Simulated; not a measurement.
# Ge2NdCo2, PBE: a self-consistent calculation at fixed positions

Program: an electronic-structure code (development build), plane waves with its own PAW datasets. The cell is a known structure type with other elements put in, then strained and with its atoms displaced. It was generated, and needn't be a real material.

## Input

Lengths are in Å, energies in eV and positions fractional. Keys for the starting density, mixing and convergence are left out.

```yaml
crystal:
  lattice:
    - [0.034632, 4.060078, 0.016998]
    - [3.9864, 0.034632, 0.118258]
    - [1.874154, 2.027755, -4.661723]
  atoms:
    - { symbol: Ge, position: [0.414399, 0.344472, 0.289684] }
    - { symbol: Ge, position: [0.626278, 0.662175, 0.726461] }
    - { symbol: Nd, position: [0.988579, 0.009308, 0.990442] }
    - { symbol: Co, position: [0.794331, 0.225578, 0.468171] }
    - { symbol: Co, position: [0.20706, 0.758632, 0.488156] }
kpoints:
  mp_grid: { grid: [5, 5, 4], shift: [0.0, 0.5, 0.5] }
magnetization:
  spin_polarized: false
scf:
  occupations: { method: fermi_dirac }
  lower_state_search: "off"
hamiltonian:
  pseudopotentials: { kind: paw }
  xc: pbe
basis:
  ecutwfc: 420
```

## Result

- Free energy: -26173.4924 eV per cell, -5234.6985 eV per atom (its zero depends on the PAW datasets)
- Energy extrapolated to zero smearing: -26173.1925 eV per cell
- Valence electrons: 76
- k-points at the start of the run: 50
- Spin: not polarised

Electrons near each atom are the smooth valence density's integral over a sphere (radii in Å: Ge 1.40, Nd 1.40, Co 1.39). The spheres may overlap, only waves up to 11 Å⁻¹ are summed, and the values aren't ionic charges.

| Atom | Electrons |
|---|---|
| Ge 1 | 13.76 |
| Ge 2 | 13.49 |
| Nd 3 | 11.62 |
| Co 4 | 17.40 |
| Co 5 | 17.23 |

Long-wave Fourier components of the smooth valence density, as its integral over the cell times exp(-iG·r), in electrons:

| h k l | d, Å | Re | Im |
|---|---|---|---|
| 0 0 1 | 4.723 | -24.3 | -3.26 |
| 0 1 0 | 3.748 | -0.50 | -0.10 |
| 1 0 0 | 3.740 | -1.01 | 2.76 |
| 1 0 1 | 3.720 | -7.15 | 2.06 |
| 0 1 1 | 3.594 | -11.7 | 0.25 |
| 1 1 1 | 2.867 | 0.32 | -7.78 |
| 1 -1 0 | 2.819 | 0.72 | 0.12 |
| 0 1 -1 | 2.543 | 20.4 | -0.03 |
| 1 1 0 | 2.504 | 25.8 | 1.37 |
| 1 0 -1 | 2.497 | 10.6 | 0.09 |
| 1 0 2 | 2.479 | 24.1 | -1.95 |
| 1 -1 1 | 2.460 | 17.4 | 4.07 |
| 0 1 2 | 2.402 | 23.1 | 0.18 |
| 1 1 2 | 2.401 | 20.6 | 8.84 |

This state isn't known to be the ground state.
